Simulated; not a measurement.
# Ag2S4Fe2Se, PBE: a self-consistent calculation at fixed positions

Program: an electronic-structure code (development build), plane waves with its own PAW datasets. The cell is a crystal's, with a point defect. It was generated, and needn't be a real material.

## Input

Lengths are in Å, energies in eV and positions fractional. Keys for the starting density, mixing and convergence are left out.

```yaml
crystal:
  lattice:
    - [-0.019154, 5.861918, -0.007743]
    - [5.842775, -0.019154, -0.048506]
    - [2.955945, 2.928427, -5.283484]
  atoms:
    - { symbol: Ag, position: [0.010829, 0.009924, 0.989036] }
    - { symbol: Ag, position: [0.761073, 0.244497, 0.502068] }
    - { symbol: S, position: [0.371143, 0.421534, 0.744642] }
    - { symbol: S, position: [0.577107, 0.10558, 0.260491] }
    - { symbol: S, position: [0.875615, 0.842327, 0.742718] }
    - { symbol: S, position: [0.166671, 0.632993, 0.241324] }
    - { symbol: Fe, position: [0.491816, 0.484653, 0.012057] }
    - { symbol: Fe, position: [0.262589, 0.752821, 0.492969] }
    - { symbol: Se, position: [0.792521, 0.746416, 0.492857] }
kpoints:
  mp_grid: { grid: [4, 4, 4], shift: [0.5, 0.0, 0.5] }
magnetization:
  spin_polarized: false
scf:
  occupations: { method: fermi_dirac }
  lower_state_search: "off"
hamiltonian:
  pseudopotentials: { kind: paw }
  xc: pbe
basis:
  ecutwfc: 420
```

## Result

- Free energy: -33216.2114 eV per cell, -3690.6902 eV per atom (its zero depends on the PAW datasets)
- Energy extrapolated to zero smearing: -33216.0378 eV per cell
- Valence electrons: 110
- k-points at the start of the run: 32
- Spin: not polarised

Electrons near each atom are the smooth valence density's integral over a sphere (radii in Å: Ag 1.40, S 1.32, Fe 1.40, Se 1.40). The spheres may overlap, only waves up to 11 Å⁻¹ are summed, and the values aren't ionic charges.

| Atom | Electrons |
|---|---|
| Ag 1 | 18.06 |
| Ag 2 | 18.03 |
| S 3 | 5.43 |
| S 4 | 5.42 |
| S 5 | 5.49 |
| S 6 | 5.41 |
| Fe 7 | 15.62 |
| Fe 8 | 15.87 |
| Se 9 | 15.21 |

Long-wave Fourier components of the smooth valence density, as its integral over the cell times exp(-iG·r), in electrons:

| h k l | d, Å | Re | Im |
|---|---|---|---|
| 0 0 1 | 5.255 | -14.2 | -1.01 |
| 0 1 1 | 5.143 | 1.73 | -13.4 |
| 1 0 1 | 5.125 | -2.97 | -13.7 |
| 1 0 0 | 5.113 | 4.13 | 11.6 |
| 0 1 0 | 5.070 | 1.78 | 11.2 |
| 1 -1 0 | 4.152 | 12.0 | -1.38 |
| 1 1 1 | 4.124 | 12.2 | -0.74 |
| 1 -1 -1 | 3.273 | 39.8 | -10.8 |
| 1 1 2 | 3.266 | 39.9 | -10.6 |
| 1 -1 1 | 3.242 | 38.8 | 11.8 |
| 1 1 0 | 3.223 | 38.9 | 12.2 |
| 0 1 2 | 3.027 | 0.41 | 10.3 |
| 1 0 2 | 3.011 | 5.08 | 14.4 |
| 1 0 -1 | 3.003 | -0.23 | -15.9 |

This state isn't known to be the ground state.
